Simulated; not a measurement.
# F6Cs2V2, r2SCAN: a self-consistent calculation at fixed positions

Program: an electronic-structure code (development build), plane waves with its own PAW datasets. The cell is disordered. It was generated, and needn't be a real material.

## Input

Lengths are in Å, energies in eV and positions fractional. Keys for the starting density, mixing and convergence are left out.

```yaml
crystal:
  lattice:
    - [5.923425, -0.095479, 1.313182]
    - [0.238217, 6.628722, -0.464107]
    - [0.214021, -0.195215, 5.012456]
  atoms:
    - { symbol: F, position: [0.944471, 0.150392, 0.21766] }
    - { symbol: F, position: [0.765712, 0.265006, 0.492177] }
    - { symbol: F, position: [0.509011, 0.602791, 0.522019] }
    - { symbol: F, position: [0.676031, 0.027108, 0.437428] }
    - { symbol: F, position: [0.287788, 0.938306, 0.138686] }
    - { symbol: F, position: [0.551795, 0.175179, 0.269267] }
    - { symbol: Cs, position: [0.771114, 0.865851, 0.882567] }
    - { symbol: Cs, position: [0.31431, 0.260018, 0.806676] }
    - { symbol: V, position: [0.765674, 0.396728, 0.049851] }
    - { symbol: V, position: [0.039899, 0.497114, 0.420397] }
kpoints:
  mp_grid: { grid: [3, 3, 4], shift: [0.0, 0.5, 0.5] }
magnetization:
  spin_polarized: false
scf:
  occupations: { method: fermi_dirac }
  lower_state_search: "off"
hamiltonian:
  pseudopotentials: { kind: paw }
  xc: r2scan
basis:
  ecutwfc: 500
```

## Result

- Free energy: -22049.4824 eV per cell, -2204.9482 eV per atom (its zero depends on the PAW datasets)
- Energy extrapolated to zero smearing: -22049.3020 eV per cell
- Valence electrons: 86
- k-points at the start of the run: 18
- Spin: not polarised

Electrons near each atom are the smooth valence density's integral over a sphere (radii in Å: F 0.96, Cs 1.40, V 1.40). The spheres may overlap, only waves up to 11 Å⁻¹ are summed, and the values aren't ionic charges.

| Atom | Electrons |
|---|---|
| F 1 | 6.72 |
| F 2 | 6.74 |
| F 3 | 6.62 |
| F 4 | 6.73 |
| F 5 | 6.64 |
| F 6 | 6.70 |
| Cs 7 | 6.70 |
| Cs 8 | 6.72 |
| V 9 | 11.57 |
| V 10 | 11.51 |

Long-wave Fourier components of the smooth valence density, as its integral over the cell times exp(-iG·r), in electrons:

| h k l | d, Å | Re | Im |
|---|---|---|---|
| 0 1 0 | 6.607 | -2.45 | -21.3 |
| 1 0 0 | 5.859 | -0.48 | 19.4 |
| 0 0 1 | 4.820 | -7.10 | -18.7 |
| 1 1 0 | 4.458 | 1.56 | -3.32 |
| 1 0 1 | 4.314 | 6.24 | -6.96 |
| 1 -1 0 | 4.313 | -18.7 | 1.39 |
| 0 1 -1 | 4.120 | 17.2 | 4.92 |
| 1 -1 1 | 3.744 | 6.18 | 3.33 |
| 0 1 1 | 3.702 | -2.24 | -5.12 |
| 1 1 1 | 3.493 | -2.38 | -17.3 |
| 1 0 -1 | 3.322 | -1.98 | 1.45 |
| 0 2 0 | 3.304 | 7.77 | 0.85 |
| 1 1 -1 | 3.089 | 6.07 | -6.44 |
| 2 0 0 | 2.929 | -4.75 | -0.34 |

This state isn't known to be the ground state.
